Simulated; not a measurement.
# Ba2Cu3Br2O4, r2SCAN +U: a self-consistent calculation at fixed positions

Program: an electronic-structure code (development build), plane waves with its own PAW datasets. The cell is strained, with displaced atoms. It was generated, and needn't be a real material.

## Input

Lengths are in Å, energies in eV and positions fractional. Keys for the starting density, mixing and convergence are left out.

```yaml
crystal:
  lattice:
    - [-0.015526, 5.669484, -0.070158]
    - [5.684268, -0.015526, -0.000128]
    - [2.834539, 2.919165, -7.543375]
  atoms:
    - { symbol: Ba, position: [0.355002, 0.3976, 0.250459] }
    - { symbol: Ba, position: [0.62619, 0.567962, 0.749433] }
    - { symbol: Cu, position: [0.521474, 0.023941, 0.966741], spin: 1.0 }
    - { symbol: Cu, position: [0.079749, 0.512875, 0.965788], spin: 1.0 }
    - { symbol: Cu, position: [0.018666, 0.930567, 0.024552], spin: 1.0 }
    - { symbol: Br, position: [0.759321, 0.256334, 0.47513] }
    - { symbol: Br, position: [0.230219, 0.736491, 0.477172] }
    - { symbol: O, position: [0.242835, 0.23523, 0.005305] }
    - { symbol: O, position: [0.234321, 0.749608, 0.015358] }
    - { symbol: O, position: [0.734236, 0.739615, 0.992675] }
    - { symbol: O, position: [0.725853, 0.242716, 0.989615] }
kpoints:
  mp_grid: { grid: [4, 4, 3], shift: [0.5, 0.0, 0.5] }
magnetization:
  spin_polarized: true
scf:
  occupations: { method: gaussian, width: 0.0224 }
hamiltonian:
  pseudopotentials: { kind: paw }
  xc: r2scan
  hubbard: { projectors: atomic, sites: [{ species: Cu, l: d, u_eff: 2.69 }] }
basis:
  ecutwfc: 500
```

## Result

- Free energy: -39685.8233 eV per cell, -3607.8021 eV per atom (its zero depends on the PAW datasets)
- Energy extrapolated to zero smearing: -39685.8233 eV per cell
- Valence electrons: 115
- k-points at the start of the run: 24
- Spin: collinear
- Total spin moment of the cell: about 1.0 μB

Electrons near each atom are the smooth valence density's integral over a sphere (radii in Å: Ba 1.40, Cu 1.40, Br 1.40, O 0.95). The spheres may overlap, only waves up to 11 Å⁻¹ are summed, and the values aren't ionic charges. The spin moments are the program's own, from other spheres that don't overlap.

| Atom | Electrons | Spin moment, μB |
|---|---|---|
| Ba 1 | 7.38 | 0.00 |
| Ba 2 | 7.39 | 0.00 |
| Cu 3 | 19.05 | 0.43 |
| Cu 4 | 18.98 | -0.35 |
| Cu 5 | 19.45 | 0.52 |
| Br 6 | 6.12 | 0.00 |
| Br 7 | 6.13 | 0.00 |
| O 8 | 5.70 | 0.03 |
| O 9 | 5.91 | 0.04 |
| O 10 | 5.58 | 0.15 |
| O 11 | 5.62 | 0.07 |

Long-wave Fourier components of the smooth valence density, as its integral over the cell times exp(-iG·r), in electrons:

| h k l | d, Å | Re | Im |
|---|---|---|---|
| 0 0 1 | 7.506 | 63.8 | 2.82 |
| 1 0 1 | 5.346 | 2.88 | -11.5 |
| 0 1 1 | 5.316 | 11.2 | 2.78 |
| 0 1 0 | 5.316 | 3.58 | 4.73 |
| 1 0 0 | 5.260 | 6.65 | -8.35 |
| 1 -1 0 | 4.025 | -15.8 | -3.80 |
| 1 1 1 | 4.003 | -13.6 | 9.34 |
| 1 0 2 | 3.798 | 19.0 | -11.6 |
| 0 1 2 | 3.756 | 24.9 | 1.46 |
| 0 1 -1 | 3.756 | 18.0 | 8.20 |
| 0 0 2 | 3.753 | 61.9 | 10.4 |
| 1 0 -1 | 3.706 | 19.7 | -3.82 |
| 1 -1 1 | 3.573 | -8.02 | -10.1 |
| 1 1 2 | 3.558 | -9.85 | 2.37 |

This state isn't known to be the ground state.
